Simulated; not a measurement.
# Pd2ScIn, PBE: a self-consistent calculation at fixed positions

Program: an electronic-structure code (development build), plane waves with its own PAW datasets. The cell is a crystal's, with a point defect. It was generated, and needn't be a real material.

## Input

Lengths are in Å, energies in eV and positions fractional. Keys for the starting density, mixing and convergence are left out.

```yaml
crystal:
  lattice:
    - [-0.006315, 3.1698, 3.36142]
    - [3.18601, -0.046158, 3.401263]
    - [3.127074, 3.150707, 0.012777]
  atoms:
    - { symbol: Pd, position: [0.53897, 0.511159, 0.448956] }
    - { symbol: Pd, position: [0.196752, 0.257873, 0.300063] }
    - { symbol: Sc, position: [0.770338, 0.750707, 0.752646] }
    - { symbol: In, position: [0.023975, 0.05175, 0.937755] }
kpoints:
  mp_grid: { grid: [5, 5, 5], shift: [0.0, 0.5, 0.5] }
magnetization:
  spin_polarized: false
scf:
  occupations: { method: fermi_dirac }
  lower_state_search: "off"
hamiltonian:
  pseudopotentials: { kind: paw }
  xc: pbe
basis:
  ecutwfc: 420
```

## Result

- Free energy: -21680.4680 eV per cell, -5420.1170 eV per atom (its zero depends on the PAW datasets)
- Energy extrapolated to zero smearing: -21680.4281 eV per cell
- Valence electrons: 60
- k-points at the start of the run: 63
- Spin: not polarised

Electrons near each atom are the smooth valence density's integral over a sphere (radii in Å: Pd 1.40, Sc 1.40, In 1.40). The spheres may overlap, only waves up to 11 Å⁻¹ are summed, and the values aren't ionic charges.

| Atom | Electrons |
|---|---|
| Pd 1 | 17.44 |
| Pd 2 | 17.53 |
| Sc 3 | 9.73 |
| In 4 | 11.84 |

Long-wave Fourier components of the smooth valence density, as its integral over the cell times exp(-iG·r), in electrons:

| h k l | d, Å | Re | Im |
|---|---|---|---|
| 0 1 0 | 3.792 | -5.67 | -8.01 |
| 1 0 0 | 3.732 | 1.13 | -3.43 |
| 1 1 1 | 3.718 | -5.29 | 5.30 |
| 0 0 1 | 3.699 | -8.59 | -6.24 |
| 1 1 0 | 3.374 | 0.41 | -10.4 |
| 1 0 1 | 3.183 | 1.13 | 3.56 |
| 0 1 1 | 3.159 | 1.72 | 8.02 |
| 1 2 1 | 2.325 | 28.1 | -4.34 |
| 0 1 -1 | 2.325 | 26.3 | -4.78 |
| 2 1 1 | 2.306 | 27.5 | -2.10 |
| 1 0 -1 | 2.288 | 24.1 | -2.85 |
| 1 -1 0 | 2.265 | 27.0 | 2.14 |
| 1 1 2 | 2.220 | 25.9 | 0.72 |
| 1 2 0 | 2.029 | -5.96 | 2.58 |

This state isn't known to be the ground state.
